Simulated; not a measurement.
# S6Tl6B2, a composed functional: a self-consistent calculation at fixed positions

Program: an electronic-structure code (development build), plane waves with its own PAW datasets. The cell is a known structure type with other elements put in, at an estimated volume, with no exact symmetry. It was generated, and needn't be a real material.

## Input

Lengths are in Å, energies in eV and positions fractional. Keys for the starting density, mixing and convergence are left out.

```yaml
crystal:
  lattice:
    - [5.72683987, -0.10902223, 0.0405799]
    - [-0.19423424, 10.02066865, 0.14498397]
    - [-0.94588762, 0.1179456, 6.87096617]
  atoms:
    - { symbol: S, position: [0.672323, 0.236777, 0.467765] }
    - { symbol: S, position: [0.327994, 0.7506, 0.564944] }
    - { symbol: Tl, position: [0.730515, 0.565113, 0.329393] }
    - { symbol: Tl, position: [0.233593, 0.087451, 0.661251] }
    - { symbol: Tl, position: [0.249072, 0.446038, 0.671347] }
    - { symbol: Tl, position: [0.712769, 0.96364, 0.31258] }
    - { symbol: B, position: [0.40732, 0.233609, 0.24735] }
    - { symbol: B, position: [0.618465, 0.741503, 0.758012] }
    - { symbol: S, position: [0.273304, 0.065058, 0.178301] }
    - { symbol: S, position: [0.754538, 0.57773, 0.877265] }
    - { symbol: S, position: [0.75854, 0.90974, 0.820333] }
    - { symbol: S, position: [0.253169, 0.415569, 0.146388] }
    - { symbol: Tl, position: [0.862364, 0.249665, 0.98065] }
    - { symbol: Tl, position: [0.185977, 0.756512, 0.016968] }
kpoints:
  mp_grid: { grid: [3, 2, 3], shift: [0.5, 0.0, 0.0] }
magnetization:
  spin_polarized: false
scf:
  occupations: { method: fermi_dirac }
  lower_state_search: "off"
hamiltonian:
  pseudopotentials: { kind: paw }
  xc:
    exchange: { pbe: { weight: 1.0, kappa: 0.788, mu: 0.1513 } }
    correlation: lyp
basis:
  ecutwfc: 420
```

## Result

- Free energy: -73524.4580 eV per cell, -5251.7470 eV per atom (its zero depends on the PAW datasets)
- Energy extrapolated to zero smearing: -73524.4574 eV per cell
- Valence electrons: 120
- k-points at the start of the run: 10
- Spin: not polarised

Electrons near each atom are the smooth valence density's integral over a sphere (radii in Å: S 1.32, Tl 1.40, B 1.15). The spheres may overlap, only waves up to 11 Å⁻¹ are summed, and the values aren't ionic charges.

| Atom | Electrons |
|---|---|
| S 1 | 5.24 |
| S 2 | 5.23 |
| Tl 3 | 11.11 |
| Tl 4 | 11.11 |
| Tl 5 | 11.13 |
| Tl 6 | 11.18 |
| B 7 | 2.70 |
| B 8 | 2.83 |
| S 9 | 5.37 |
| S 10 | 5.29 |
| S 11 | 5.34 |
| S 12 | 5.20 |
| Tl 13 | 11.15 |
| Tl 14 | 11.14 |

Long-wave Fourier components of the smooth valence density, as the integral over the cell of the density times exp(-iG·r), in electrons:

| h k l | d, Å | Re | Im |
|---|---|---|---|
| 0 1 0 | 10.012 | 0.82 | -2.12 |
| 0 0 1 | 6.875 | 2.99 | -0.09 |
| 0 1 1 | 5.747 | -0.33 | -0.11 |
| 1 0 0 | 5.676 | -0.23 | -1.58 |
| 0 1 -1 | 5.592 | -2.14 | 4.98 |
| 1 -1 0 | 5.012 | 0.28 | 4.23 |
| 0 2 0 | 5.006 | 4.77 | -5.02 |
| 1 1 0 | 4.867 | -1.94 | -2.61 |
| 1 0 -1 | 4.683 | -2.91 | -4.87 |
| 1 -1 -1 | 4.322 | -4.29 | -2.87 |
| 1 1 -1 | 4.165 | 7.27 | -3.00 |
| 1 0 1 | 4.125 | 29.9 | 4.89 |
| 0 2 1 | 4.104 | -18.7 | -0.60 |
| 0 2 -1 | 3.992 | -15.9 | 9.31 |

This state isn't known to be the ground state.
